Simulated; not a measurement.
# Bi2YbRh2, PBE: a self-consistent calculation at fixed positions

Program: an electronic-structure code (development build), plane waves with its own PAW datasets. The cell is a known structure type with other elements put in, then strained and with its atoms displaced. It was generated, and needn't be a real material.

## Input

Lengths are in Å, energies in eV and positions fractional. Keys for the starting density, mixing and convergence are left out.

```yaml
crystal:
  lattice:
    - [0.000352, 4.317812, -0.000503]
    - [4.32011, 0.000352, -0.002549]
    - [2.163389, 2.159705, -5.354831]
  atoms:
    - { symbol: Bi, position: [0.402463, 0.364256, 0.241768] }
    - { symbol: Bi, position: [0.637843, 0.628376, 0.790661] }
    - { symbol: Yb, position: [0.015212, 0.988893, 0.011776] }
    - { symbol: Rh, position: [0.744178, 0.270429, 0.477392] }
    - { symbol: Rh, position: [0.260321, 0.78787, 0.476476] }
kpoints:
  mp_grid: { grid: [5, 5, 4], shift: [0.0, 0.0, 0.0] }
magnetization:
  spin_polarized: false
scf:
  occupations: { method: fermi_dirac }
  lower_state_search: "off"
hamiltonian:
  pseudopotentials: { kind: paw }
  xc: pbe
basis:
  ecutwfc: 420
```

## Result

- Free energy: -51391.8267 eV per cell, -10278.3653 eV per atom (its zero depends on the PAW datasets)
- Energy extrapolated to zero smearing: -51391.7455 eV per cell
- Valence electrons: 88
- k-points at the start of the run: 51
- Spin: not polarised

Electrons near each atom are the smooth valence density's integral over a sphere (radii in Å: Bi 1.40, Yb 1.40, Rh 1.40). The spheres may overlap, only waves up to 11 Å⁻¹ are summed, and the values aren't ionic charges.

| Atom | Electrons |
|---|---|
| Bi 1 | 13.64 |
| Bi 2 | 13.31 |
| Yb 3 | 22.07 |
| Rh 4 | 16.52 |
| Rh 5 | 16.54 |

Long-wave Fourier components of the smooth valence density, as its integral over the cell times exp(-iG·r), in electrons:

| h k l | d, Å | Re | Im |
|---|---|---|---|
| 0 0 1 | 5.353 | -4.55 | -6.14 |
| 0 1 1 | 4.008 | 0.69 | 1.29 |
| 1 0 1 | 4.005 | 4.49 | 0.52 |
| 0 1 0 | 4.005 | 6.60 | 0.78 |
| 1 0 0 | 4.004 | 2.62 | 0.13 |
| 1 1 1 | 3.054 | 10.3 | -3.77 |
| 1 -1 0 | 3.054 | 10.6 | -8.85 |
| 0 1 2 | 2.753 | 22.4 | -2.19 |
| 1 0 2 | 2.751 | 20.9 | -6.32 |
| 1 0 -1 | 2.751 | 24.4 | -0.67 |
| 0 1 -1 | 2.750 | 23.1 | 3.74 |
| 0 0 2 | 2.677 | 20.6 | 6.01 |
| 1 1 2 | 2.654 | 37.9 | -2.07 |
| 1 -1 -1 | 2.653 | 37.6 | -1.06 |

This state isn't known to be the ground state.
